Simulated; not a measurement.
# HoCuN2, PBE with on-site exact exchange: a self-consistent calculation at fixed positions

Program: an electronic-structure code (development build), plane waves with its own PAW datasets. The cell is a known structure type with other elements put in, at an estimated volume. It was generated, and needn't be a real material.

## Input

Lengths are in Å, energies in eV and positions fractional. Keys for the starting density, mixing and convergence are left out.

```yaml
crystal:
  lattice:
    - [3.35838217, 0.0, 0.0]
    - [-1.67919159, 2.9084494, 0.0]
    - [0.0, -1.93896257, 6.22486261]
  symmetry: { detect: false, time_reversal: true }
  atoms:
    - { symbol: Ho, position: [0.5, 0.0, 0.5], spin: 4.0 }
    - { symbol: Cu, position: [0.0, 0.0, 0.0], spin: 1.0 }
    - { symbol: "N", position: [0.119, 0.238, 0.357] }
    - { symbol: "N", position: [0.881, 0.762, 0.643] }
kpoints:
  mp_grid: { grid: [6, 6, 3], shift: [0.0, 0.0, 0.5] }
magnetization:
  spin_polarized: true
scf:
  occupations: { method: fermi_dirac, width: 0.0146 }
  lower_state_search: "off"
hamiltonian:
  pseudopotentials: { kind: paw }
  xc: pbe
  hubbard:
    projectors: all-electron-ortho-atomic
    sites:
      - { l: f, exx: { coeff: 0.18 }, site: 0 }
      - { l: d, exx: { coeff: 0.15 }, site: 1 }
basis:
  ecutwfc: 420
```

## Result

- Free energy: -18688.8094 eV per cell, -4672.2023 eV per atom (its zero depends on the PAW datasets)
- Energy extrapolated to zero smearing: -18688.8086 eV per cell
- Valence electrons: 50
- k-points at the start of the run: 56
- Spin: collinear
- Total spin moment of the cell: about 4.2 μB

Electrons near each atom are the smooth valence density's integral over a sphere (radii in Å: Ho 1.40, Cu 1.40, N 1.02). The spheres may overlap, only waves up to 11 Å⁻¹ are summed, and the values aren't ionic charges. The spin moments are the program's own, from other spheres that don't overlap.

| Atom | Electrons | Spin moment, μB |
|---|---|---|
| Ho 1 | 19.63 | 4.14 |
| Cu 2 | 18.06 | -0.02 |
| N 3 | 4.86 | -0.01 |
| N 4 | 4.86 | -0.01 |

Long-wave Fourier components of the smooth valence density, as its integral over the cell times exp(-iG·r), in electrons:

| h k l | d, Å | Re | Im |
|---|---|---|---|
| 0 0 1 | 6.225 | -6.60 | 0.00 |
| 0 0 2 | 3.112 | 27.0 | 0.00 |
| 0 1 -1 | 2.874 | 6.15 | 0.00 |
| 1 -1 0 | 2.874 | 6.15 | 0.00 |
| 1 0 0 | 2.874 | 6.15 | 0.00 |
| 0 1 0 | 2.777 | 27.1 | 0.00 |
| 1 -1 1 | 2.777 | 27.1 | 0.00 |
| 1 0 -1 | 2.777 | 27.1 | 0.00 |
| 0 1 -2 | 2.469 | 19.1 | 0.00 |
| 1 -1 -1 | 2.469 | 19.1 | 0.00 |
| 1 0 1 | 2.469 | 19.1 | 0.00 |
| 0 1 1 | 2.295 | -2.32 | 0.00 |
| 1 -1 2 | 2.295 | -2.36 | 0.00 |
| 1 0 -2 | 2.295 | -2.36 | 0.00 |

This state isn't known to be the ground state. An open f shell has many self-consistent states, and a run often ends in a higher one.
